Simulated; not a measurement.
# O2GaRb, a composed functional: a self-consistent calculation at fixed positions

Program: an electronic-structure code (development build), plane waves with its own PAW datasets. The cell is a known structure type with other elements put in, at an estimated volume, with no exact symmetry. It was generated, and needn't be a real material.

## Input

Lengths are in Å, energies in eV and positions fractional. Keys for the starting density, mixing and convergence are left out.

```yaml
crystal:
  lattice:
    - [3.40017164, -0.02346628, 0.02172166]
    - [-1.72040788, 3.00172752, 0.01393595]
    - [-1.66614529, 1.06206797, 6.33316381]
  atoms:
    - { symbol: O, position: [0.192364, 0.760942, 0.668319] }
    - { symbol: O, position: [0.824897, 0.276553, 0.336965] }
    - { symbol: Ga, position: [0.505178, 0.48, 0.509067] }
    - { symbol: Rb, position: [0.045726, 0.016647, 0.998556] }
kpoints:
  mp_grid: { grid: [6, 6, 3], shift: [0.5, 0.5, 0.5] }
magnetization:
  spin_polarized: false
scf:
  occupations: { method: fermi_dirac }
  lower_state_search: "off"
hamiltonian:
  pseudopotentials: { kind: paw }
  xc: { exchange: { rpbe: 0.81, slater: 0.19 }, correlation: pbe }
basis:
  ecutwfc: 420
```

## Result

- Free energy: -8143.5275 eV per cell, -2035.8819 eV per atom (its zero depends on the PAW datasets)
- Energy extrapolated to zero smearing: -8143.5275 eV per cell
- Valence electrons: 34
- k-points at the start of the run: 54
- Spin: not polarised

Electrons near each atom are the smooth valence density's integral over a sphere (radii in Å: O 0.95, Ga 1.40, Rb 1.40). The spheres may overlap, only waves up to 11 Å⁻¹ are summed, and the values aren't ionic charges.

| Atom | Electrons |
|---|---|
| O 1 | 5.54 |
| O 2 | 5.53 |
| Ga 3 | 11.77 |
| Rb 4 | 7.53 |

Long-wave Fourier components of the smooth valence density, as the integral over the cell of the density times exp(-iG·r), in electrons:

| h k l | d, Å | Re | Im |
|---|---|---|---|
| 0 0 1 | 6.335 | -10.2 | 0.80 |
| 0 0 2 | 3.167 | 8.94 | -0.80 |
| 0 1 0 | 2.946 | -5.17 | -1.47 |
| 1 -1 -1 | 2.936 | -3.37 | 0.23 |
| 1 0 0 | 2.912 | -1.34 | -1.05 |
| 0 1 1 | 2.866 | 5.35 | 1.21 |
| 1 -1 0 | 2.840 | 4.28 | -2.59 |
| 1 0 -1 | 2.792 | 3.70 | -0.57 |
| 1 0 1 | 2.521 | 15.8 | -1.94 |
| 1 -1 -2 | 2.517 | 17.3 | -0.40 |
| 0 1 -1 | 2.511 | 18.1 | 0.41 |
| 0 1 2 | 2.369 | 1.43 | -1.34 |
| 1 -1 1 | 2.345 | 0.74 | 1.46 |
| 1 0 -2 | 2.303 | -0.93 | -1.52 |

This state isn't known to be the ground state.
